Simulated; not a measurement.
# NiAl15P16, PBE: a self-consistent calculation at fixed positions

Program: an electronic-structure code (development build), plane waves with its own PAW datasets. The cell is a crystal's, with a point defect. It was generated, and needn't be a real material.

## Input

Lengths are in Å, energies in eV and positions fractional. Keys for the starting density, mixing and convergence are left out.

```yaml
crystal:
  lattice:
    - [-5.47547708, 5.47547708, 5.47547708]
    - [5.47547708, -5.47547708, 5.47547708]
    - [5.47547708, 5.47547708, -5.47547708]
  atoms:
    - { symbol: Ni, position: [0.0, 0.0, 0.0], spin: 3.0 }
    - { symbol: Al, position: [0.0, 0.25, 0.75] }
    - { symbol: Al, position: [0.0, 0.5, 0.5] }
    - { symbol: Al, position: [0.0, 0.75, 0.25] }
    - { symbol: Al, position: [0.25, 0.0, 0.75] }
    - { symbol: Al, position: [0.25, 0.25, 0.5] }
    - { symbol: Al, position: [0.25, 0.5, 0.25] }
    - { symbol: Al, position: [0.25, 0.75, 0.0] }
    - { symbol: Al, position: [0.5, 0.0, 0.5] }
    - { symbol: Al, position: [0.5, 0.25, 0.25] }
    - { symbol: Al, position: [0.5, 0.5, 0.0] }
    - { symbol: Al, position: [0.5, 0.75, 0.75] }
    - { symbol: Al, position: [0.75, 0.0, 0.25] }
    - { symbol: Al, position: [0.75, 0.25, 0.0] }
    - { symbol: Al, position: [0.75, 0.5, 0.75] }
    - { symbol: Al, position: [0.75, 0.75, 0.5] }
    - { symbol: P, position: [0.25, 0.25, 0.25] }
    - { symbol: P, position: [0.25, 0.5, 0.0] }
    - { symbol: P, position: [0.25, 0.75, 0.75] }
    - { symbol: P, position: [0.25, 0.0, 0.5] }
    - { symbol: P, position: [0.5, 0.25, 0.0] }
    - { symbol: P, position: [0.5, 0.5, 0.75] }
    - { symbol: P, position: [0.5, 0.75, 0.5] }
    - { symbol: P, position: [0.5, 0.0, 0.25] }
    - { symbol: P, position: [0.75, 0.25, 0.75] }
    - { symbol: P, position: [0.75, 0.5, 0.5] }
    - { symbol: P, position: [0.75, 0.75, 0.25] }
    - { symbol: P, position: [0.75, 0.0, 0.0] }
    - { symbol: P, position: [0.0, 0.25, 0.5] }
    - { symbol: P, position: [0.0, 0.5, 0.25] }
    - { symbol: P, position: [0.0, 0.75, 0.0] }
    - { symbol: P, position: [0.0, 0.0, 0.75] }
kpoints:
  mp_grid: { grid: [3, 3, 3], shift: [0.0, 0.0, 0.0] }
magnetization:
  spin_polarized: true
scf:
  occupations: { method: gaussian, width: 0.0385 }
hamiltonian:
  pseudopotentials: { kind: paw }
  xc: pbe
basis:
  ecutwfc: 420
```

## Result

- Free energy: -26010.7436 eV per cell, -812.8357 eV per atom (its zero depends on the PAW datasets)
- Energy extrapolated to zero smearing: -26010.7436 eV per cell
- Valence electrons: 143
- k-points at the start of the run: 4
- Spin: collinear
- Total spin moment of the cell: about 3.0 μB

Electrons near each atom are the smooth valence density's integral over a sphere (radii in Å: Ni 1.38, Al 1.40, P 1.39). The spheres may overlap, only waves up to 11 Å⁻¹ are summed, and the values aren't ionic charges. The spin moments are the program's own, from other spheres that don't overlap.

| Atom | Electrons | Spin moment, μB |
|---|---|---|
| Ni 1 | 17.48 | 1.22 |
| Al 2 | 2.31 | 0.01 |
| Al 3 | 2.32 | 0.01 |
| Al 4 | 2.31 | 0.01 |
| Al 5 | 2.31 | 0.01 |
| Al 6 | 2.31 | 0.01 |
| Al 7 | 2.31 | 0.01 |
| Al 8 | 2.31 | 0.01 |
| Al 9 | 2.32 | 0.01 |
| Al 10 | 2.31 | 0.01 |
| Al 11 | 2.32 | 0.01 |
| Al 12 | 2.31 | 0.01 |
| Al 13 | 2.31 | 0.01 |
| Al 14 | 2.31 | 0.01 |
| Al 15 | 2.31 | 0.01 |
| Al 16 | 2.31 | 0.01 |
| P 17 | 4.68 | 0.14 |
| P 18 | 4.76 | 0.02 |
| P 19 | 4.76 | 0.02 |
| P 20 | 4.76 | 0.02 |
| P 21 | 4.76 | 0.02 |
| P 22 | 4.76 | 0.02 |
| P 23 | 4.76 | 0.02 |
| P 24 | 4.76 | 0.02 |
| P 25 | 4.76 | 0.02 |
| P 26 | 4.76 | 0.02 |
| P 27 | 4.76 | 0.02 |
| P 28 | 4.68 | 0.14 |
| P 29 | 4.76 | 0.02 |
| P 30 | 4.76 | 0.02 |
| P 31 | 4.68 | 0.14 |
| P 32 | 4.68 | 0.14 |

Long-wave Fourier components of the smooth valence density, as its integral over the cell times exp(-iG·r), in electrons:

| h k l | d, Å | Re | Im |
|---|---|---|---|
| 0 0 1 | 7.744 | 14.8 | 0.00 |
| 0 1 0 | 7.744 | 14.8 | 0.00 |
| 0 1 -1 | 7.744 | 14.8 | 0.00 |
| 1 0 0 | 7.744 | 14.8 | 0.00 |
| 1 0 -1 | 7.744 | 14.8 | 0.00 |
| 1 -1 0 | 7.744 | 14.8 | 0.00 |
| 1 1 -1 | 5.476 | 14.5 | 0.00 |
| 1 -1 1 | 5.476 | 14.5 | 0.00 |
| 1 -1 -1 | 5.476 | 14.5 | 0.00 |
| 0 1 1 | 4.471 | 14.2 | -0.03 |
| 0 1 -2 | 4.471 | 14.2 | -0.03 |
| 0 2 -1 | 4.471 | 14.2 | 0.03 |
| 1 0 1 | 4.471 | 14.2 | -0.03 |
| 1 0 -2 | 4.471 | 14.2 | -0.03 |

This state isn't known to be the ground state.
